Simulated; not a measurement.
# CCl3, PBE: a self-consistent calculation at fixed positions

Program: an electronic-structure code (development build), plane waves with its own PAW datasets. The system is an isolated atom, molecule or cluster in a periodic box.

## Input

Lengths are in Å, energies in eV and positions fractional. Keys for the starting density, mixing and convergence are left out.

```yaml
crystal:
  lattice:
    - [9.88648, 0.0, 0.0]
    - [0.0, 12.055179, 0.0]
    - [0.0, 0.0, 12.4246]
  atoms:
    - { symbol: C, position: [0.540615379, 0.519694528, 0.503346905], spin: 1.0 }
    - { symbol: Cl, position: [0.459384621, 0.578664019, 0.386618461] }
    - { symbol: Cl, position: [0.462939434, 0.390678756, 0.528426784] }
    - { symbol: Cl, position: [0.498201442, 0.609321244, 0.613381539] }
kpoints:
  mp_grid: { grid: [1, 1, 1], shift: [0.0, 0.0, 0.0] }
magnetization:
  spin_polarized: true
scf:
  occupations: { method: fermi_dirac }
hamiltonian:
  pseudopotentials: { kind: paw }
  xc: pbe
basis:
  ecutwfc: 420
```

## Result

- Free energy: -3488.1580 eV per cell, -872.0395 eV per atom (its zero depends on the PAW datasets)
- Energy extrapolated to zero smearing: -3488.1575 eV per cell
- Valence electrons: 25
- k-points at the start of the run: 1
- Spin: collinear
- Total spin moment of the cell: about 1.0 μB

Electrons near each atom are the smooth valence density's integral over a sphere (radii in Å: C 1.06, Cl 1.28). The spheres may overlap, only waves up to 11 Å⁻¹ are summed, and the values aren't ionic charges. The spin moments are the program's own, from other spheres that don't overlap.

| Atom | Electrons | Spin moment, μB |
|---|---|---|
| C 1 | 3.84 | 0.36 |
| Cl 2 | 6.27 | 0.06 |
| Cl 3 | 6.32 | 0.06 |
| Cl 4 | 6.29 | 0.06 |

Long-wave Fourier components of the smooth valence density, as its integral over the cell times exp(-iG·r), in electrons:

| h k l | d, Å | Re | Im |
|---|---|---|---|
| 0 0 1 | 12.425 | -20.6 | 1.26 |
| 0 1 0 | 12.055 | -20.0 | 3.65 |
| 1 0 0 | 9.886 | -22.9 | -2.25 |
| 0 1 1 | 8.652 | 16.6 | -2.38 |
| 0 1 -1 | 8.652 | 16.5 | -1.35 |
| 1 0 1 | 7.736 | 18.1 | 0.49 |
| 1 0 -1 | 7.736 | 19.6 | 3.03 |
| 1 1 0 | 7.644 | 18.1 | -1.74 |
| 1 -1 0 | 7.644 | 18.5 | 5.06 |
| 1 1 1 | 6.511 | -14.0 | 0.49 |
| 1 1 -1 | 6.511 | -15.4 | 0.53 |
| 1 -1 1 | 6.511 | -14.9 | -1.86 |
| 1 -1 -1 | 6.511 | -16.1 | -4.15 |
| 0 0 2 | 6.212 | 10.6 | -2.18 |

This state isn't known to be the ground state.
